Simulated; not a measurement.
# Sn2Cd2Se8Li4, PBE: a self-consistent calculation at fixed positions

Program: an electronic-structure code (development build), plane waves with its own PAW datasets. The cell is a known structure type with other elements put in, then strained and with its atoms displaced. It was generated, and needn't be a real material.

## Input

Lengths are in Å, energies in eV and positions fractional. Keys for the starting density, mixing and convergence are left out.

```yaml
crystal:
  lattice:
    - [8.468991, -0.005777, 0.107776]
    - [-0.00506, 7.210328, -0.014185]
    - [0.087903, -0.013208, 6.749809]
  atoms:
    - { symbol: Sn, position: [0.497829, 0.1843, 0.782005] }
    - { symbol: Sn, position: [0.978402, 0.807763, 0.296909] }
    - { symbol: Cd, position: [0.502615, 0.838337, 0.288089] }
    - { symbol: Cd, position: [0.009613, 0.165819, 0.782985] }
    - { symbol: Se, position: [0.516781, 0.196269, 0.184487] }
    - { symbol: Se, position: [0.988032, 0.841314, 0.684928] }
    - { symbol: Se, position: [0.491186, 0.822726, 0.674725] }
    - { symbol: Se, position: [0.9943, 0.147819, 0.207786] }
    - { symbol: Se, position: [0.256882, 0.35049, 0.677617] }
    - { symbol: Se, position: [0.246183, 0.651863, 0.165413] }
    - { symbol: Se, position: [0.766459, 0.285939, 0.674376] }
    - { symbol: Se, position: [0.732834, 0.666253, 0.168475] }
    - { symbol: Li, position: [0.24217, 0.33647, 0.329872] }
    - { symbol: Li, position: [0.266338, 0.651607, 0.766281] }
    - { symbol: Li, position: [0.765822, 0.33897, 0.313421] }
    - { symbol: Li, position: [0.739918, 0.694589, 0.803113] }
kpoints:
  mp_grid: { grid: [2, 3, 3], shift: [0.5, 0.0, 0.0] }
magnetization:
  spin_polarized: false
scf:
  occupations: { method: fermi_dirac }
  lower_state_search: "off"
hamiltonian:
  pseudopotentials: { kind: paw }
  xc: pbe
basis:
  ecutwfc: 420
```

## Result

- Free energy: -73139.4017 eV per cell, -4571.2126 eV per atom (its zero depends on the PAW datasets)
- Energy extrapolated to zero smearing: -73139.4012 eV per cell
- Valence electrons: 208
- k-points at the start of the run: 9
- Spin: not polarised

Electrons near each atom are the smooth valence density's integral over a sphere (radii in Å: Sn 1.40, Cd 1.40, Se 1.40, Li 1.40). The spheres may overlap, only waves up to 11 Å⁻¹ are summed, and the values aren't ionic charges.

| Atom | Electrons |
|---|---|
| Sn 1 | 12.21 |
| Sn 2 | 12.27 |
| Cd 3 | 18.83 |
| Cd 4 | 18.92 |
| Se 5 | 14.99 |
| Se 6 | 15.13 |
| Se 7 | 15.07 |
| Se 8 | 15.06 |
| Se 9 | 15.18 |
| Se 10 | 14.99 |
| Se 11 | 15.21 |
| Se 12 | 15.19 |
| Li 13 | 2.83 |
| Li 14 | 2.99 |
| Li 15 | 2.90 |
| Li 16 | 2.80 |

Long-wave Fourier components of the smooth valence density, as its integral over the cell times exp(-iG·r), in electrons:

| h k l | d, Å | Re | Im |
|---|---|---|---|
| 1 0 0 | 8.467 | -0.50 | 3.00 |
| 0 1 0 | 7.210 | 23.6 | -1.48 |
| 0 0 1 | 6.748 | -4.10 | 0.37 |
| 1 -1 0 | 5.493 | 4.57 | 18.3 |
| 1 1 0 | 5.486 | 5.19 | -2.26 |
| 1 0 1 | 5.345 | 4.76 | 12.7 |
| 1 0 -1 | 5.212 | -4.94 | -12.4 |
| 0 1 -1 | 4.936 | -42.1 | -7.94 |
| 0 1 1 | 4.917 | 33.7 | -1.31 |
| 1 -1 1 | 4.302 | -1.28 | 0.96 |
| 1 1 1 | 4.286 | 0.67 | 8.24 |
| 2 0 0 | 4.233 | 42.9 | 2.93 |
| 1 1 -1 | 4.229 | 2.36 | -6.32 |
| 1 -1 -1 | 4.220 | 7.04 | -9.73 |

This state isn't known to be the ground state.
